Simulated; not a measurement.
# OsZrF6, PBE: a self-consistent calculation at fixed positions

Program: an electronic-structure code (development build), plane waves with its own PAW datasets. The cell is a known structure type with other elements put in, at an estimated volume. It was generated, and needn't be a real material.

## Input

Lengths are in Å, energies in eV and positions fractional. Keys for the starting density, mixing and convergence are left out.

```yaml
crystal:
  lattice:
    - [5.585415, 0.0, 0.0]
    - [-2.792708, 4.837117, 0.0]
    - [-2.792708, 1.612372, 4.762491]
  atoms:
    - { symbol: Os, position: [0.0, 0.0, 0.0] }
    - { symbol: Zr, position: [0.5, 0.5, 0.5] }
    - { symbol: F, position: [0.168, 0.249, 0.252] }
    - { symbol: F, position: [0.751, 0.667, 0.252] }
    - { symbol: F, position: [0.333, 0.832, 0.252] }
    - { symbol: F, position: [0.832, 0.751, 0.748] }
    - { symbol: F, position: [0.249, 0.333, 0.748] }
    - { symbol: F, position: [0.667, 0.168, 0.748] }
kpoints:
  mp_grid: { grid: [4, 4, 4], shift: [0.0, 0.0, 0.0] }
magnetization:
  spin_polarized: false
scf:
  occupations: { method: tetrahedron }
  lower_state_search: "off"
hamiltonian:
  pseudopotentials: { kind: paw }
  xc: pbe
basis:
  ecutwfc: 420
```

## Result

- Free energy: -20421.2578 eV per cell, -2552.6572 eV per atom (its zero depends on the PAW datasets)
- Valence electrons: 70
- k-points at the start of the run: 14
- Spin: not polarised

Electrons near each atom are the smooth valence density's integral over a sphere (radii in Å: Os 1.40, Zr 1.40, F 0.96). The spheres may overlap, only waves up to 11 Å⁻¹ are summed, and the values aren't ionic charges.

| Atom | Electrons |
|---|---|
| Os 1 | 14.92 |
| Zr 2 | 10.30 |
| F 3 | 6.74 |
| F 4 | 6.74 |
| F 5 | 6.74 |
| F 6 | 6.74 |
| F 7 | 6.74 |
| F 8 | 6.74 |

Long-wave Fourier components of the smooth valence density, as its integral over the cell times exp(-iG·r), in electrons:

| h k l | d, Å | Re | Im |
|---|---|---|---|
| 0 0 1 | 4.763 | 3.54 | 0.00 |
| 1 0 0 | 4.582 | 3.98 | 0.00 |
| 1 -1 -1 | 4.582 | 3.98 | 0.00 |
| 0 1 0 | 4.582 | 3.98 | 0.00 |
| 1 0 -1 | 4.005 | 27.8 | 0.00 |
| 1 -1 0 | 4.005 | 27.8 | 0.00 |
| 0 1 1 | 4.005 | 27.8 | 0.00 |
| 1 0 1 | 2.873 | 6.36 | 0.00 |
| 1 -1 -2 | 2.873 | 6.36 | 0.00 |
| 0 1 -1 | 2.873 | 6.36 | 0.00 |
| 2 -1 -1 | 2.793 | 0.93 | 0.00 |
| 1 1 0 | 2.793 | 0.93 | 0.00 |
| 1 -2 -1 | 2.793 | 0.93 | 0.00 |
| 0 1 2 | 2.460 | 2.51 | 0.00 |

This state isn't known to be the ground state.
